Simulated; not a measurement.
# Ca2H2Br2, PBE: a self-consistent calculation at fixed positions

Program: an electronic-structure code (development build), plane waves with its own PAW datasets. The cell is strained, with displaced atoms. It was generated, and needn't be a real material.

## Input

Lengths are in Å, energies in eV and positions fractional. Keys for the starting density, mixing and convergence are left out.

```yaml
crystal:
  lattice:
    - [3.923038, -0.005311, -0.004709]
    - [-0.005311, 3.878552, 0.009633]
    - [-0.009656, 0.019752, 7.889835]
  atoms:
    - { symbol: Ca, position: [0.012833, 0.510766, 0.139592] }
    - { symbol: Ca, position: [0.52859, 0.008128, 0.857387] }
    - { symbol: H, position: [0.019063, 0.99776, 0.997664] }
    - { symbol: H, position: [0.499032, 0.472372, 0.992677] }
    - { symbol: Br, position: [0.031026, 0.489827, 0.678417] }
    - { symbol: Br, position: [0.506683, 0.036735, 0.33523] }
kpoints:
  mp_grid: { grid: [5, 5, 3], shift: [0.5, 0.5, 0.0] }
magnetization:
  spin_polarized: false
scf:
  occupations: { method: fermi_dirac, width: 0.0569 }
  lower_state_search: "off"
hamiltonian:
  pseudopotentials: { kind: paw }
  xc: pbe
basis:
  ecutwfc: 420
```

## Result

- Free energy: -9239.5958 eV per cell, -1539.9326 eV per atom (its zero depends on the PAW datasets)
- Energy extrapolated to zero smearing: -9239.5958 eV per cell
- Valence electrons: 36
- k-points at the start of the run: 38
- Spin: not polarised

Electrons near each atom are the smooth valence density's integral over a sphere (radii in Å: Ca 1.40, H 0.66, Br 1.40). The spheres may overlap, only waves up to 11 Å⁻¹ are summed, and the values aren't ionic charges.

| Atom | Electrons |
|---|---|
| Ca 1 | 8.42 |
| Ca 2 | 8.45 |
| H 3 | 0.69 |
| H 4 | 0.69 |
| Br 5 | 6.10 |
| Br 6 | 6.08 |

Long-wave Fourier components of the smooth valence density, as its integral over the cell times exp(-iG·r), in electrons:

| h k l | d, Å | Re | Im |
|---|---|---|---|
| 0 0 1 | 7.890 | 7.34 | 0.42 |
| 0 0 2 | 3.945 | -5.53 | 0.49 |
| 1 0 0 | 3.923 | 0.00 | -0.10 |
| 0 1 0 | 3.878 | -0.08 | -1.28 |
| 1 0 -1 | 3.516 | 0.92 | 3.65 |
| 1 0 1 | 3.509 | -0.04 | -2.66 |
| 0 1 1 | 3.488 | -0.25 | 3.67 |
| 0 1 -1 | 3.474 | -0.36 | -2.78 |
| 1 0 -2 | 2.785 | 1.66 | 14.4 |
| 1 0 2 | 2.778 | -1.93 | -14.3 |
| 0 1 2 | 2.773 | 1.17 | 14.5 |
| 1 -1 0 | 2.762 | -13.5 | 0.67 |
| 0 1 -2 | 2.759 | -0.79 | -13.9 |
| 1 1 0 | 2.754 | -13.3 | 2.96 |

This state isn't known to be the ground state.
